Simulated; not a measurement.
# O6CdV2, r2SCAN: a self-consistent calculation at fixed positions

Program: an electronic-structure code (development build), plane waves with its own PAW datasets. The cell is a slab in vacuum. It was generated, and needn't be a real material.

## Input

Lengths are in Å, energies in eV and positions fractional. Keys for the starting density, mixing and convergence are left out.

```yaml
crystal:
  lattice:
    - [7.117635, 0.0, 0.0]
    - [1.773619, -4.785435, 0.0]
    - [0.0, 0.0, 10.524343]
  atoms:
    - { symbol: O, position: [0.608633, 0.388789, 0.24675] }
    - { symbol: O, position: [0.445603, 0.324166, 0.058396] }
    - { symbol: Cd, position: [0.034451, 0.854711, 0.155377] }
    - { symbol: V, position: [0.418755, 0.17481, 0.220556] }
    - { symbol: V, position: [0.667982, 0.52017, 0.100577] }
    - { symbol: O, position: [0.184979, 0.443569, 0.252153] }
    - { symbol: O, position: [0.897487, 0.277036, 0.057895] }
    - { symbol: O, position: [0.352803, 0.90145, 0.176084] }
    - { symbol: O, position: [0.719136, 0.836898, 0.149307] }
kpoints:
  mp_grid: { grid: [3, 4, 1], shift: [0.0, 0.5, 0.0] }
magnetization:
  spin_polarized: false
scf:
  occupations: { method: fermi_dirac }
  lower_state_search: "off"
hamiltonian:
  pseudopotentials: { kind: paw }
  xc: r2scan
basis:
  ecutwfc: 500
```

## Result

- Free energy: -17512.9900 eV per cell, -1945.8878 eV per atom (its zero depends on the PAW datasets)
- Energy extrapolated to zero smearing: -17512.9896 eV per cell
- Valence electrons: 82
- k-points at the start of the run: 6
- Spin: not polarised

Electrons near each atom are the smooth valence density's integral over a sphere (radii in Å: O 0.95, Cd 1.40, V 1.40). The spheres may overlap, only waves up to 11 Å⁻¹ are summed, and the values aren't ionic charges.

| Atom | Electrons |
|---|---|
| O 1 | 5.64 |
| O 2 | 5.54 |
| Cd 3 | 18.46 |
| V 4 | 13.43 |
| V 5 | 13.22 |
| O 6 | 5.60 |
| O 7 | 5.62 |
| O 8 | 5.69 |
| O 9 | 5.62 |

Long-wave Fourier components of the smooth valence density, as its integral over the cell times exp(-iG·r), in electrons:

| h k l | d, Å | Re | Im |
|---|---|---|---|
| 0 0 1 | 10.524 | 40.1 | -61.3 |
| 1 0 0 | 6.674 | -5.44 | 1.33 |
| 1 0 1 | 5.636 | -3.01 | 12.0 |
| 1 0 -1 | 5.636 | 3.68 | 2.55 |
| 0 0 2 | 5.262 | -21.0 | -47.3 |
| 0 1 0 | 4.785 | -0.96 | -2.78 |
| 1 1 0 | 4.748 | 7.58 | 7.90 |
| 0 1 1 | 4.356 | -0.66 | -1.46 |
| 0 1 -1 | 4.356 | -1.15 | 3.33 |
| 1 1 1 | 4.328 | 17.5 | -4.18 |
| 1 1 -1 | 4.328 | -1.01 | 1.65 |
| 1 0 2 | 4.132 | 10.3 | 9.40 |
| 1 0 -2 | 4.132 | -1.63 | 14.0 |
| 0 1 2 | 3.540 | 2.31 | -6.80 |

This state isn't known to be the ground state.
